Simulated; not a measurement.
# FeBr2, r2SCAN: a self-consistent calculation at fixed positions

Program: an electronic-structure code (development build), plane waves with its own PAW datasets. The cell is a known structure type with other elements put in, then strained and with its atoms displaced. It was generated, and needn't be a real material.

## Input

Lengths are in Å, energies in eV and positions fractional. Keys for the starting density, mixing and convergence are left out.

```yaml
crystal:
  lattice:
    - [3.942775, -0.02379, -0.0178]
    - [-1.991991, 3.423154, -0.015752]
    - [-0.014615, -2.319506, 6.280497]
  atoms:
    - { symbol: Fe, position: [0.010851, 0.988478, 0.990531], spin: 4.0 }
    - { symbol: Br, position: [0.231804, 0.494311, 0.74528], spin: 0.0 }
    - { symbol: Br, position: [0.751774, 0.496613, 0.237577], spin: 0.0 }
kpoints:
  mp_grid: { grid: [5, 6, 3], shift: [0.5, 0.0, 0.0] }
magnetization:
  spin_polarized: true
  magnetic_field: -3.03
scf:
  occupations: { method: fermi_dirac }
hamiltonian:
  pseudopotentials: { kind: paw }
  xc: r2scan
basis:
  ecutwfc: 500
```

## Result

- Free energy: -10073.5697 eV per cell, -3357.8566 eV per atom (its zero depends on the PAW datasets)
- Energy extrapolated to zero smearing: -10073.5652 eV per cell
- Valence electrons: 30
- k-points at the start of the run: 46
- Spin: collinear
- Total spin moment of the cell: about -4.0 μB

Electrons near each atom are the smooth valence density's integral over a sphere (radii in Å: Fe 1.40, Br 1.40). The spheres may overlap, only waves up to 11 Å⁻¹ are summed, and the values aren't ionic charges. The spin moments are the program's own, from other spheres that don't overlap.

| Atom | Electrons | Spin moment, μB |
|---|---|---|
| Fe 1 | 14.77 | -3.62 |
| Br 2 | 6.08 | -0.11 |
| Br 3 | 6.08 | -0.11 |

Long-wave Fourier components of the smooth valence density, as the integral over the cell of the density times exp(-iG·r), in electrons:

| h k l | d, Å | Re | Im |
|---|---|---|---|
| 0 0 1 | 6.263 | 14.7 | 0.87 |
| 1 -1 0 | 3.376 | 11.4 | -1.68 |
| 0 1 -1 | 3.365 | 11.7 | 0.16 |
| 1 0 0 | 3.333 | 12.2 | -0.79 |
| 1 -1 1 | 3.223 | 5.14 | -1.47 |
| 1 0 -1 | 3.209 | 5.11 | -1.48 |
| 0 1 0 | 3.191 | 5.27 | 0.67 |
| 0 0 2 | 3.132 | 5.40 | 0.72 |
| 0 1 -2 | 2.779 | 15.6 | -0.88 |
| 1 -1 -1 | 2.772 | 15.4 | -2.31 |
| 1 0 1 | 2.732 | 15.4 | 0.40 |
| 1 0 -2 | 2.539 | 9.48 | -1.88 |
| 1 -1 2 | 2.533 | 10.1 | -0.24 |
| 0 1 1 | 2.508 | 10.0 | 1.34 |

This state isn't known to be the ground state.
